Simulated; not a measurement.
# Ge2Hg2AlC, PBE: a self-consistent calculation at fixed positions

Program: an electronic-structure code (development build), plane waves with its own PAW datasets. The cell is a known structure type with other elements put in, at an estimated volume. It was generated, and needn't be a real material.

## Input

Lengths are in Å, energies in eV and positions fractional. Keys for the starting density, mixing and convergence are left out.

```yaml
crystal:
  lattice:
    - [-2.081041, 3.082097, 4.457429]
    - [4.162081, 0.0, 0.0]
    - [2.081041, 3.082097, -4.457429]
  atoms:
    - { symbol: Ge, position: [0.19019, 0.69019, 0.80981] }
    - { symbol: Ge, position: [0.80981, 0.30981, 0.19019] }
    - { symbol: Hg, position: [0.29263, 0.0, 0.29263] }
    - { symbol: Hg, position: [0.70737, 0.0, 0.70737] }
    - { symbol: Al, position: [0.5, 0.5, 0.5] }
    - { symbol: C, position: [0.0, 0.0, 0.0] }
kpoints:
  mp_grid: { grid: [4, 5, 4], shift: [0.0, 0.0, 0.0] }
magnetization:
  spin_polarized: false
scf:
  occupations: { method: fermi_dirac }
  lower_state_search: "off"
hamiltonian:
  pseudopotentials: { kind: paw }
  xc: pbe
basis:
  ecutwfc: 420
```

## Result

- Free energy: -36995.3992 eV per cell, -6165.8999 eV per atom (its zero depends on the PAW datasets)
- Energy extrapolated to zero smearing: -36995.3660 eV per cell
- Valence electrons: 75
- k-points at the start of the run: 27
- Spin: not polarised

Electrons near each atom are the smooth valence density's integral over a sphere (radii in Å: Ge 1.40, Hg 1.40, Al 1.40, C 1.06). The spheres may overlap, only waves up to 11 Å⁻¹ are summed, and the values aren't ionic charges.

| Atom | Electrons |
|---|---|
| Ge 1 | 12.47 |
| Ge 2 | 12.47 |
| Hg 3 | 19.34 |
| Hg 4 | 19.34 |
| Al 5 | 2.46 |
| C 6 | 4.20 |

Long-wave Fourier components of the smooth valence density, as its integral over the cell times exp(-iG·r), in electrons:

| h k l | d, Å | Re | Im |
|---|---|---|---|
| 0 0 1 | 5.070 | 1.58 | 0.00 |
| 1 0 0 | 5.070 | 1.58 | 0.00 |
| 1 0 -1 | 4.457 | 19.4 | 0.00 |
| 1 -1 -1 | 3.771 | 23.1 | 0.00 |
| 0 1 0 | 3.771 | 23.1 | 0.00 |
| 0 1 1 | 3.449 | -24.5 | 0.00 |
| 1 -1 0 | 3.449 | -24.5 | 0.00 |
| 1 0 1 | 3.082 | 0.54 | 0.00 |
| 0 1 -1 | 2.728 | 9.53 | 0.00 |
| 1 1 0 | 2.728 | 9.53 | 0.00 |
| 1 -1 -2 | 2.728 | 9.52 | 0.00 |
| 2 -1 -1 | 2.728 | 9.52 | 0.00 |
| 1 0 -2 | 2.677 | -20.4 | 0.00 |
| 2 0 -1 | 2.677 | -20.4 | 0.00 |

This state isn't known to be the ground state.
